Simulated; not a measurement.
# LuCs2, r2SCAN: a self-consistent calculation at fixed positions

Program: an electronic-structure code (development build), plane waves with its own PAW datasets. The cell is a known structure type with other elements put in, at an estimated volume. It was generated, and needn't be a real material.

## Input

Lengths are in Å, energies in eV and positions fractional. Keys for the starting density, mixing and convergence are left out.

```yaml
crystal:
  lattice:
    - [0.0, 3.741283, 3.741283]
    - [3.741283, 0.0, 3.741283]
    - [3.741283, 3.741283, 0.0]
  atoms:
    - { symbol: Lu, position: [0.0, 0.0, 0.0] }
    - { symbol: Cs, position: [0.25, 0.25, 0.25] }
    - { symbol: Cs, position: [0.75, 0.75, 0.75] }
kpoints:
  mp_grid: { grid: [4, 4, 4], shift: [0.0, 0.0, 0.0] }
magnetization:
  spin_polarized: false
scf:
  occupations: { method: fermi_dirac }
  lower_state_search: "off"
hamiltonian:
  pseudopotentials: { kind: paw }
  xc: r2scan
basis:
  ecutwfc: 500
```

## Result

- Free energy: -26109.6132 eV per cell, -8703.2044 eV per atom (its zero depends on the PAW datasets)
- Energy extrapolated to zero smearing: -26109.5340 eV per cell
- Valence electrons: 43
- k-points at the start of the run: 8
- Spin: not polarised

Electrons near each atom are the smooth valence density's integral over a sphere (radii in Å: Lu 1.40, Cs 1.40). The spheres may overlap, only waves up to 11 Å⁻¹ are summed, and the values aren't ionic charges.

| Atom | Electrons |
|---|---|
| Lu 1 | 23.07 |
| Cs 2 | 6.81 |
| Cs 3 | 6.81 |

Long-wave Fourier components of the smooth valence density, as its integral over the cell times exp(-iG·r), in electrons:

| h k l | d, Å | Re | Im |
|---|---|---|---|
| 0 0 1 | 4.320 | 20.3 | 0.00 |
| 0 1 0 | 4.320 | 20.3 | 0.00 |
| 1 0 0 | 4.320 | 20.3 | 0.00 |
| 1 1 1 | 4.320 | 20.3 | 0.00 |
| 0 1 1 | 3.741 | 10.9 | 0.00 |
| 1 0 1 | 3.741 | 10.9 | 0.00 |
| 1 1 0 | 3.741 | 10.9 | 0.00 |
| 0 1 -1 | 2.646 | 20.2 | 0.00 |
| 1 0 -1 | 2.646 | 20.2 | 0.00 |
| 1 1 2 | 2.646 | 20.2 | 0.00 |
| 1 2 1 | 2.646 | 20.2 | 0.00 |
| 1 -1 0 | 2.646 | 20.2 | 0.00 |
| 2 1 1 | 2.646 | 20.2 | 0.00 |
| 0 1 2 | 2.256 | 14.0 | 0.00 |

This state isn't known to be the ground state.
